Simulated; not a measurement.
# Co2S2Tl, r2SCAN: a self-consistent calculation at fixed positions

Program: an electronic-structure code (development build), plane waves with its own PAW datasets. The cell is a known structure type with other elements put in, at an estimated volume. It was generated, and needn't be a real material.

## Input

Lengths are in Å, energies in eV and positions fractional. Keys for the starting density, mixing and convergence are left out.

```yaml
crystal:
  lattice:
    - [0.0, 3.811024, 0.0]
    - [3.811024, 0.0, 0.0]
    - [1.905512, 1.905512, -6.417032]
  atoms:
    - { symbol: Co, position: [0.75, 0.25, 0.5] }
    - { symbol: Co, position: [0.25, 0.75, 0.5] }
    - { symbol: S, position: [0.36, 0.36, 0.28] }
    - { symbol: S, position: [0.64, 0.64, 0.72] }
    - { symbol: Tl, position: [0.0, 0.0, 0.0] }
kpoints:
  mp_grid: { grid: [5, 5, 3], shift: [0.5, 0.5, 0.5] }
magnetization:
  spin_polarized: false
scf:
  occupations: { method: fermi_dirac }
  lower_state_search: "off"
hamiltonian:
  pseudopotentials: { kind: paw }
  xc: r2scan
basis:
  ecutwfc: 500
```

## Result

- Free energy: -23533.7998 eV per cell, -4706.7600 eV per atom (its zero depends on the PAW datasets)
- Energy extrapolated to zero smearing: -23533.6679 eV per cell
- Valence electrons: 59
- k-points at the start of the run: 24
- Spin: not polarised

Electrons near each atom are the smooth valence density's integral over a sphere (radii in Å: Co 1.39, S 1.32, Tl 1.40). The spheres may overlap, only waves up to 11 Å⁻¹ are summed, and the values aren't ionic charges.

| Atom | Electrons |
|---|---|
| Co 1 | 16.67 |
| Co 2 | 16.67 |
| S 3 | 5.37 |
| S 4 | 5.37 |
| Tl 5 | 11.21 |

Long-wave Fourier components of the smooth valence density, as its integral over the cell times exp(-iG·r), in electrons:

| h k l | d, Å | Re | Im |
|---|---|---|---|
| 0 0 1 | 6.417 | -22.4 | 0.00 |
| 0 1 0 | 3.653 | 3.90 | 0.00 |
| 0 1 1 | 3.653 | 3.90 | 0.00 |
| 1 0 0 | 3.653 | 3.90 | 0.00 |
| 1 0 1 | 3.653 | 3.90 | 0.00 |
| 0 0 2 | 3.208 | 28.0 | 0.00 |
| 0 1 2 | 2.846 | 10.6 | 0.00 |
| 0 1 -1 | 2.846 | 10.6 | 0.00 |
| 1 0 2 | 2.846 | 10.6 | 0.00 |
| 1 0 -1 | 2.846 | 10.6 | 0.00 |
| 1 1 1 | 2.695 | -13.4 | 0.00 |
| 1 -1 0 | 2.695 | -13.4 | 0.00 |
| 1 1 0 | 2.485 | 27.5 | 0.00 |
| 1 1 2 | 2.485 | 27.5 | 0.00 |

This state isn't known to be the ground state.
